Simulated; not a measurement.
# Cu2Mn2S4, LDA +U with spin-orbit coupling: a self-consistent calculation at fixed positions

Program: an electronic-structure code (development build), plane waves with its own PAW datasets. The cell is a known structure type with other elements put in, at an estimated volume. It was generated, and needn't be a real material.

## Input

Lengths are in Å, energies in eV and positions fractional. Keys for the starting density, mixing and convergence are left out.

```yaml
crystal:
  lattice:
    - [0.0, 5.35205, 0.0]
    - [5.35205, 0.0, 0.0]
    - [2.676025, 2.676025, -5.273626]
  atoms:
    - { symbol: Cu, position: [0.0, 0.0, 0.0], spin: 1, spin_axis: [0.41227, 0.41227, -0.81245] }
    - { symbol: Cu, position: [0.75, 0.25, 0.5], spin: 1, spin_axis: [0.41227, 0.41227, -0.81245] }
    - { symbol: Mn, position: [0.5, 0.5, 0.0], spin: 4.5, spin_axis: [0.41227, 0.41227, -0.81245] }
    - { symbol: Mn, position: [0.25, 0.75, 0.5], spin: 4.5, spin_axis: [0.41227, 0.41227, -0.81245] }
    - { symbol: S, position: [0.375, 0.3824, 0.75] }
    - { symbol: S, position: [0.6176, 0.125, 0.25] }
    - { symbol: S, position: [0.875, 0.8676, 0.75] }
    - { symbol: S, position: [0.1324, 0.625, 0.25] }
kpoints:
  mp_grid: { grid: [4, 4, 4], shift: [0.0, 0.0, 0.0] }
magnetization:
  noncollinear: true
  spin_orbit: true
scf:
  occupations: { method: fermi_dirac, width: 0.0446 }
hamiltonian:
  pseudopotentials: { kind: paw_fr }
  xc: lda
  hubbard:
    projectors: all-electron-ortho-atomic
    sites:
      - { species: Cu, l: d, u_eff: 5.36 }
      - { species: Mn, l: d, u_eff: 2.41 }
basis:
  ecutwfc: 420
```

## Result

- Free energy: -24272.0627 eV per cell, -3034.0078 eV per atom (its zero depends on the PAW datasets)
- Energy extrapolated to zero smearing: -24272.0522 eV per cell
- Valence electrons: 92
- k-points at the start of the run: 36
- Spin: spinor wavefunctions
- Total spin moment of the cell: about (3.3, 3.3, -6.5) μB

Electrons near each atom are the smooth valence density's integral over a sphere (radii in Å: Cu 1.40, Mn 1.40, S 1.32). The spheres may overlap, only waves up to 11 Å⁻¹ are summed, and the values aren't ionic charges. The spin moments are the program's own, under a smooth weight round each atom that overlaps its neighbours', so an atom can show some of a neighbour's spin and they needn't add up to the total.

| Atom | Electrons | Spin moment (x, y, z), μB |
|---|---|---|
| Cu 1 | 18.74 | -0.02, -0.02, 0.03 |
| Cu 2 | 18.74 | -0.02, -0.02, 0.03 |
| Mn 3 | 14.50 | 1.50, 1.53, -2.99 |
| Mn 4 | 14.50 | 1.53, 1.50, -2.99 |
| S 5 | 5.44 | 0.01, 0.01, -0.01 |
| S 6 | 5.44 | 0.01, 0.01, -0.01 |
| S 7 | 5.44 | 0.01, 0.01, -0.01 |
| S 8 | 5.44 | 0.01, 0.01, -0.01 |

Eigenvalues of the Hubbard occupation matrices (spin and orbital together):

- Cu 1 3d: 0.96 0.97 0.97 0.98 0.98 0.98 0.99 0.99 0.99 0.99
- Cu 2 3d: 0.96 0.97 0.97 0.98 0.98 0.98 0.99 0.99 0.99 0.99
- Mn 3 3d: 0.07 0.08 0.17 0.17 0.17 0.93 0.93 0.93 0.98 0.98
- Mn 4 3d: 0.07 0.08 0.17 0.17 0.17 0.93 0.93 0.93 0.98 0.98

Long-wave Fourier components of the smooth valence density, as its integral over the cell times exp(-iG·r), in electrons:

| h k l | d, Å | Re | Im |
|---|---|---|---|
| 0 1 0 | 4.773 | 4.02 | -4.02 |
| 0 1 1 | 4.773 | 4.02 | 4.02 |
| 1 0 0 | 4.773 | 4.02 | 4.02 |
| 1 0 1 | 4.773 | 4.02 | -4.02 |
| 1 1 0 | 3.075 | 50.3 | 10.9 |
| 1 1 2 | 3.075 | 50.3 | -10.9 |
| 1 -1 1 | 3.075 | 50.3 | 10.9 |
| 1 -1 -1 | 3.075 | 50.3 | -10.9 |
| 0 1 2 | 2.938 | 4.48 | -4.48 |
| 0 1 -1 | 2.938 | 4.48 | 4.48 |
| 1 0 2 | 2.938 | 4.48 | 4.48 |
| 1 0 -1 | 2.938 | 4.48 | -4.48 |
| 0 2 1 | 2.676 | 38.5 | 0.00 |
| 2 0 1 | 2.676 | 38.5 | 0.00 |

This state isn't known to be the ground state.
